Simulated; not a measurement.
# Er3Ge2NiAl3, PBE: a self-consistent calculation at fixed positions

Program: an electronic-structure code (development build), plane waves with its own PAW datasets. The cell is a slab in vacuum. It was generated, and needn't be a real material.

## Input

Lengths are in Å, energies in eV and positions fractional. Keys for the starting density, mixing and convergence are left out.

```yaml
crystal:
  lattice:
    - [4.075294, 0.0, 0.0]
    - [0.024402, 6.56887, 0.0]
    - [0.0, 0.0, 13.814714]
  atoms:
    - { symbol: Er, position: [0.484872, 0.061289, 0.378539] }
    - { symbol: Er, position: [0.515101, 0.65434, 0.210167] }
    - { symbol: Er, position: [0.506071, 0.039748, 0.040736] }
    - { symbol: Ge, position: [0.004128, 0.761039, 0.338304] }
    - { symbol: Ge, position: [0.982125, 0.752195, 0.076944] }
    - { symbol: Ni, position: [0.449349, 0.255505, 0.216539] }
    - { symbol: Al, position: [0.007886, 0.028553, 0.207108] }
    - { symbol: Al, position: [0.003849, 0.351093, 0.306551] }
    - { symbol: Al, position: [0.014296, 0.375357, 0.106551] }
kpoints:
  mp_grid: { grid: [5, 3, 1], shift: [0.0, 0.5, 0.0] }
magnetization:
  spin_polarized: false
scf:
  occupations: { method: fermi_dirac }
  lower_state_search: "off"
hamiltonian:
  pseudopotentials: { kind: paw }
  xc: pbe
basis:
  ecutwfc: 420
```

## Result

- Free energy: -52301.4688 eV per cell, -5811.2743 eV per atom (its zero depends on the PAW datasets)
- Energy extrapolated to zero smearing: -52300.6204 eV per cell
- Valence electrons: 121
- k-points at the start of the run: 8
- Spin: not polarised

Electrons near each atom are the smooth valence density's integral over a sphere (radii in Å: Er 1.40, Ge 1.40, Ni 1.38, Al 1.40). The spheres may overlap, only waves up to 11 Å⁻¹ are summed, and the values aren't ionic charges.

| Atom | Electrons |
|---|---|
| Er 1 | 20.11 |
| Er 2 | 20.23 |
| Er 3 | 20.06 |
| Ge 4 | 13.09 |
| Ge 5 | 13.17 |
| Ni 6 | 18.05 |
| Al 7 | 2.49 |
| Al 8 | 2.31 |
| Al 9 | 2.17 |

Long-wave Fourier components of the smooth valence density, as its integral over the cell times exp(-iG·r), in electrons:

| h k l | d, Å | Re | Im |
|---|---|---|---|
| 0 0 1 | 13.815 | 21.2 | -83.6 |
| 0 0 2 | 6.907 | -16.4 | -7.35 |
| 0 1 0 | 6.569 | 25.8 | 9.25 |
| 0 1 1 | 5.932 | 8.52 | -1.86 |
| 0 1 -1 | 5.932 | -4.75 | 11.8 |
| 0 1 2 | 4.760 | 28.2 | 13.4 |
| 0 1 -2 | 4.760 | 20.3 | -13.6 |
| 0 0 3 | 4.605 | 16.0 | -12.6 |
| 1 0 0 | 4.075 | -39.4 | -3.41 |
| 1 0 1 | 3.909 | -10.5 | 31.2 |
| 1 0 -1 | 3.909 | -2.73 | -26.5 |
| 0 1 3 | 3.771 | 34.6 | -25.0 |
| 0 1 -3 | 3.771 | 22.0 | 33.5 |
| 1 0 2 | 3.510 | 14.0 | 9.61 |

This state isn't known to be the ground state.
